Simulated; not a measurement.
# MoClF2Hg, HSE06: a self-consistent calculation at fixed positions

Program: an electronic-structure code (development build), plane waves with its own PAW datasets. The cell is a crystal's, with a point defect. It was generated, and needn't be a real material.

## Input

Lengths are in Å, energies in eV and positions fractional. Keys for the starting density, mixing and convergence are left out.

```yaml
crystal:
  lattice:
    - [4.397746, 0.013192, -0.02205]
    - [0.013192, 4.252687, 0.162867]
    - [-0.02205, 0.162867, 4.292477]
  atoms:
    - { symbol: Mo, position: [0.513341, 0.465316, 0.539147], spin: 2.0 }
    - { symbol: Cl, position: [0.514081, 0.497558, 0.988395] }
    - { symbol: F, position: [0.005753, 0.470873, 0.518966] }
    - { symbol: F, position: [0.498858, 0.003927, 0.516011] }
    - { symbol: Hg, position: [0.027648, 0.051424, 0.017281] }
kpoints:
  mp_grid: { grid: [4, 4, 4], shift: [0, 0, 0] }
magnetization:
  spin_polarized: true
scf:
  occupations: { method: fermi_dirac }
hamiltonian:
  pseudopotentials: { kind: paw }
  xc: hse06
basis:
  ecutwfc: 420
```

## Result

- Free energy: -21468.8632 eV per cell, -4293.7726 eV per atom (its zero depends on the PAW datasets)
- Energy extrapolated to zero smearing: -21468.8555 eV per cell
- Valence electrons: 55
- k-points at the start of the run: 36
- Spin: collinear
- Total spin moment of the cell: about 2.9 μB

Electrons near each atom are the smooth valence density's integral over a sphere (radii in Å: Mo 1.40, Cl 1.28, F 0.96, Hg 1.40). The spheres may overlap, only waves up to 11 Å⁻¹ are summed, and the values aren't ionic charges. The spin moments are the program's own, from other spheres that don't overlap.

| Atom | Electrons | Spin moment, μB |
|---|---|---|
| Mo 1 | 13.04 | 1.42 |
| Cl 2 | 6.87 | 0.12 |
| F 3 | 6.73 | 0.04 |
| F 4 | 6.78 | 0.06 |
| Hg 5 | 18.61 | 0.01 |

Long-wave Fourier components of the smooth valence density, as its integral over the cell times exp(-iG·r), in electrons:

| h k l | d, Å | Re | Im |
|---|---|---|---|
| 1 0 0 | 4.397 | 0.59 | -1.72 |
| 0 0 1 | 4.283 | -1.44 | 2.50 |
| 0 1 0 | 4.243 | 0.34 | -8.46 |
| 0 1 1 | 3.136 | 16.1 | -4.98 |
| 1 0 -1 | 3.084 | 16.9 | 1.23 |
| 1 1 0 | 3.064 | 11.6 | -5.98 |
| 1 0 1 | 3.052 | 16.0 | -5.74 |
| 1 -1 0 | 3.043 | 12.7 | 0.18 |
| 0 1 -1 | 2.906 | 15.0 | 2.18 |
| 1 -1 -1 | 2.557 | 16.6 | 2.76 |
| 1 1 1 | 2.550 | 15.1 | -5.81 |
| 1 1 -1 | 2.438 | 15.7 | -4.91 |
| 1 -1 1 | 2.411 | 16.7 | 1.63 |
| 2 0 0 | 2.199 | 24.4 | -4.54 |

This state isn't known to be the ground state.
